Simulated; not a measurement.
# O6MoCa2Ni, PBE: a self-consistent calculation at fixed positions

Program: an electronic-structure code (development build), plane waves with its own PAW datasets. The cell is a slab in vacuum. It was generated, and needn't be a real material.

## Input

Lengths are in Å, energies in eV and positions fractional. Keys for the starting density, mixing and convergence are left out.

```yaml
crystal:
  lattice:
    - [5.516214, 0.0, 0.0]
    - [2.696567, -4.717222, 0.0]
    - [0.0, 0.0, 20.37236287]
  atoms:
    - { symbol: O, position: [0.959495, 0.418484, 0.54217606] }
    - { symbol: O, position: [0.306152, 0.249401, 0.43382513] }
    - { symbol: O, position: [0.318787, 0.747574, 0.4259265] }
    - { symbol: O, position: [0.944113, 0.941693, 0.53657638] }
    - { symbol: O, position: [0.496607, 0.918935, 0.52523479] }
    - { symbol: O, position: [0.780961, 0.299511, 0.43285754] }
    - { symbol: Mo, position: [0.100769, 0.116579, 0.4814665] }
    - { symbol: Ca, position: [0.485724, 0.438736, 0.53484841] }
    - { symbol: Ca, position: [0.802707, 0.755535, 0.41723192] }
    - { symbol: Ni, position: [0.802751, 0.748997, 0.58276808] }
kpoints:
  mp_grid: { grid: [4, 4, 1], shift: [0.5, 0.0, 0.0] }
magnetization:
  spin_polarized: false
scf:
  occupations: { method: gaussian, width: 0.2559 }
  lower_state_search: "off"
hamiltonian:
  pseudopotentials: { kind: paw }
  xc: pbe
efield:
  axis: 3
  dipole_correction: true
basis:
  ecutwfc: 420
```

## Result

- Free energy: -17835.0185 eV per cell, -1783.5019 eV per atom (its zero depends on the PAW datasets)
- Energy extrapolated to zero smearing: -17834.8914 eV per cell
- Valence electrons: 88
- k-points at the start of the run: 8
- Spin: not polarised

Electrons near each atom are the smooth valence density's integral over a sphere (radii in Å: O 0.95, Mo 1.40, Ca 1.40, Ni 1.38). The spheres may overlap, only waves up to 11 Å⁻¹ are summed, and the values aren't ionic charges.

| Atom | Electrons |
|---|---|
| O 1 | 5.77 |
| O 2 | 5.61 |
| O 3 | 5.52 |
| O 4 | 5.71 |
| O 5 | 5.64 |
| O 6 | 5.67 |
| Mo 7 | 13.70 |
| Ca 8 | 8.34 |
| Ca 9 | 8.25 |
| Ni 10 | 18.28 |

Long-wave Fourier components of the smooth valence density, as its integral over the cell times exp(-iG·r), in electrons:

| h k l | d, Å | Re | Im |
|---|---|---|---|
| 0 0 1 | 20.372 | -81.0 | 0.83 |
| 0 0 2 | 10.186 | 62.2 | -1.79 |
| 0 0 3 | 6.791 | -36.6 | 2.97 |
| 0 0 4 | 5.093 | 10.8 | -4.35 |
| 1 0 0 | 4.789 | 10.3 | 13.3 |
| 1 1 0 | 4.735 | -12.8 | -5.26 |
| 0 1 0 | 4.717 | 4.46 | 10.0 |
| 1 0 1 | 4.662 | -16.9 | -8.89 |
| 1 0 -1 | 4.662 | -1.90 | -12.8 |
| 1 1 1 | 4.612 | 6.80 | -0.16 |
| 1 1 -1 | 4.612 | 14.3 | 11.7 |
| 0 1 1 | 4.596 | -11.1 | -8.54 |
| 0 1 -1 | 4.596 | 1.87 | -6.43 |
| 1 0 2 | 4.334 | 20.2 | 1.22 |

This state isn't known to be the ground state.
